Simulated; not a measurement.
# Sn2Lu2Ag2, PBE with spin-orbit coupling: a self-consistent calculation at fixed positions

Program: an electronic-structure code (development build), plane waves with its own PAW datasets. The cell is strained, with displaced atoms. It was generated, and needn't be a real material.

## Input

Lengths are in Å, energies in eV and positions fractional. Keys for the starting density, mixing and convergence are left out.

```yaml
crystal:
  lattice:
    - [4.618909, 0.011981, 0.013498]
    - [-2.299079, 4.023547, 0.006765]
    - [0.021062, 0.024348, 7.206072]
  atoms:
    - { symbol: Sn, position: [0.319207, 0.586612, 0.244939] }
    - { symbol: Sn, position: [0.71256, 0.366092, 0.79549] }
    - { symbol: Lu, position: [0.0431, 0.991967, 0.98531] }
    - { symbol: Lu, position: [0.102379, 0.0778, 0.49284] }
    - { symbol: Ag, position: [0.378594, 0.707984, 0.682301] }
    - { symbol: Ag, position: [0.666269, 0.320933, 0.170984] }
kpoints:
  mp_grid: { grid: [5, 5, 3], shift: [0.5, 0.5, 0.5] }
magnetization:
  noncollinear: true
  spin_orbit: true
scf:
  occupations: { method: fermi_dirac, width: 0.1092 }
hamiltonian:
  pseudopotentials: { kind: paw_fr }
  xc: pbe
basis:
  ecutwfc: 420
```

## Result

- Free energy: -56739.3878 eV per cell, -9456.5646 eV per atom (its zero depends on the PAW datasets)
- Energy extrapolated to zero smearing: -56739.3619 eV per cell
- Valence electrons: 116
- k-points at the start of the run: 38
- Spin: spinor wavefunctions, with every site's spin moment under 0.01 μB

Electrons near each atom are the smooth valence density's integral over a sphere (radii in Å: Sn 1.40, Lu 1.40, Ag 1.40). The spheres may overlap, only waves up to 11 Å⁻¹ are summed, and the values aren't ionic charges.

| Atom | Electrons |
|---|---|
| Sn 1 | 12.52 |
| Sn 2 | 12.48 |
| Lu 3 | 22.92 |
| Lu 4 | 22.84 |
| Ag 5 | 18.20 |
| Ag 6 | 18.36 |

Long-wave Fourier components of the smooth valence density, as the integral over the cell of the density times exp(-iG·r), in electrons:

| h k l | d, Å | Re | Im |
|---|---|---|---|
| 0 0 1 | 7.206 | 4.98 | 1.15 |
| 0 1 0 | 4.029 | 11.4 | -9.66 |
| 1 0 0 | 4.016 | 9.90 | -13.9 |
| 1 -1 0 | 3.998 | 15.8 | -6.74 |
| 0 0 2 | 3.603 | 2.87 | -12.9 |
| 0 1 1 | 3.527 | -13.7 | 1.28 |
| 1 0 1 | 3.521 | 5.40 | 18.1 |
| 0 1 -1 | 3.507 | 11.3 | -8.63 |
| 1 -1 1 | 3.499 | -7.62 | -17.9 |
| 1 0 -1 | 3.496 | 0.79 | 18.4 |
| 1 -1 -1 | 3.494 | 1.10 | -13.0 |
| 0 1 2 | 2.695 | 48.3 | 0.78 |
| 1 0 2 | 2.693 | 40.8 | 1.07 |
| 1 -1 2 | 2.679 | 46.5 | 0.48 |

This state isn't known to be the ground state.
